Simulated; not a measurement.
# Cs4Si2As4, PBE: a self-consistent calculation at fixed positions

Program: an electronic-structure code (development build), plane waves with its own PAW datasets. The cell is strained, with displaced atoms. It was generated, and needn't be a real material.

## Input

Lengths are in Å, energies in eV and positions fractional. Keys for the starting density, mixing and convergence are left out.

```yaml
crystal:
  lattice:
    - [0.038731, 0.008823, 6.503972]
    - [7.14462, -3.71056, 3.290296]
    - [7.167032, 3.827057, -3.203271]
  atoms:
    - { symbol: Cs, position: [0.32338, 0.000784, 0.686774] }
    - { symbol: Cs, position: [0.651088, 0.991885, 0.309103] }
    - { symbol: Cs, position: [0.160385, 0.691518, 0.021165] }
    - { symbol: Cs, position: [0.816303, 0.311503, 0.976805] }
    - { symbol: Si, position: [0.25072, 0.500124, 0.489632] }
    - { symbol: Si, position: [0.76378, 0.503876, 0.509739] }
    - { symbol: As, position: [0.329133, 0.756272, 0.415059] }
    - { symbol: As, position: [0.650318, 0.247699, 0.563081] }
    - { symbol: As, position: [0.126405, 0.455256, 0.717844] }
    - { symbol: As, position: [0.869772, 0.559319, 0.252298] }
kpoints:
  mp_grid: { grid: [4, 3, 3], shift: [0.5, 0.0, 0.0] }
magnetization:
  spin_polarized: false
scf:
  occupations: { method: fermi_dirac }
  lower_state_search: "off"
hamiltonian:
  pseudopotentials: { kind: paw }
  xc: pbe
basis:
  ecutwfc: 420
```

## Result

- Free energy: -43383.3625 eV per cell, -4338.3362 eV per atom (its zero depends on the PAW datasets)
- Energy extrapolated to zero smearing: -43383.3618 eV per cell
- Valence electrons: 104
- k-points at the start of the run: 18
- Spin: not polarised

Electrons near each atom are the smooth valence density's integral over a sphere (radii in Å: Cs 1.40, Si 1.40, As 1.40). The spheres may overlap, only waves up to 11 Å⁻¹ are summed, and the values aren't ionic charges.

| Atom | Electrons |
|---|---|
| Cs 1 | 6.70 |
| Cs 2 | 6.70 |
| Cs 3 | 6.70 |
| Cs 4 | 6.70 |
| Si 5 | 3.61 |
| Si 6 | 3.53 |
| As 7 | 14.16 |
| As 8 | 14.13 |
| As 9 | 14.34 |
| As 10 | 14.17 |

Long-wave Fourier components of the smooth valence density, as its integral over the cell times exp(-iG·r), in electrons:

| h k l | d, Å | Re | Im |
|---|---|---|---|
| 0 1 1 | 7.155 | 21.6 | 1.05 |
| 0 0 1 | 6.720 | -25.2 | -1.99 |
| 0 1 0 | 6.630 | -22.7 | 1.64 |
| 1 1 0 | 5.948 | -0.40 | 1.80 |
| 1 0 -1 | 5.894 | 1.76 | 1.63 |
| 1 0 0 | 4.933 | 3.85 | -0.74 |
| 1 1 -1 | 4.920 | 0.90 | -1.84 |
| 1 1 1 | 4.099 | -15.5 | -1.77 |
| 0 1 2 | 4.062 | -9.87 | 0.28 |
| 1 0 -2 | 4.057 | -20.7 | 4.82 |
| 1 2 0 | 4.051 | 23.5 | -2.52 |
| 1 -1 -1 | 4.024 | 20.5 | -1.64 |
| 0 2 1 | 4.003 | -8.81 | 0.93 |
| 1 2 1 | 3.869 | -2.21 | 0.41 |

This state isn't known to be the ground state.
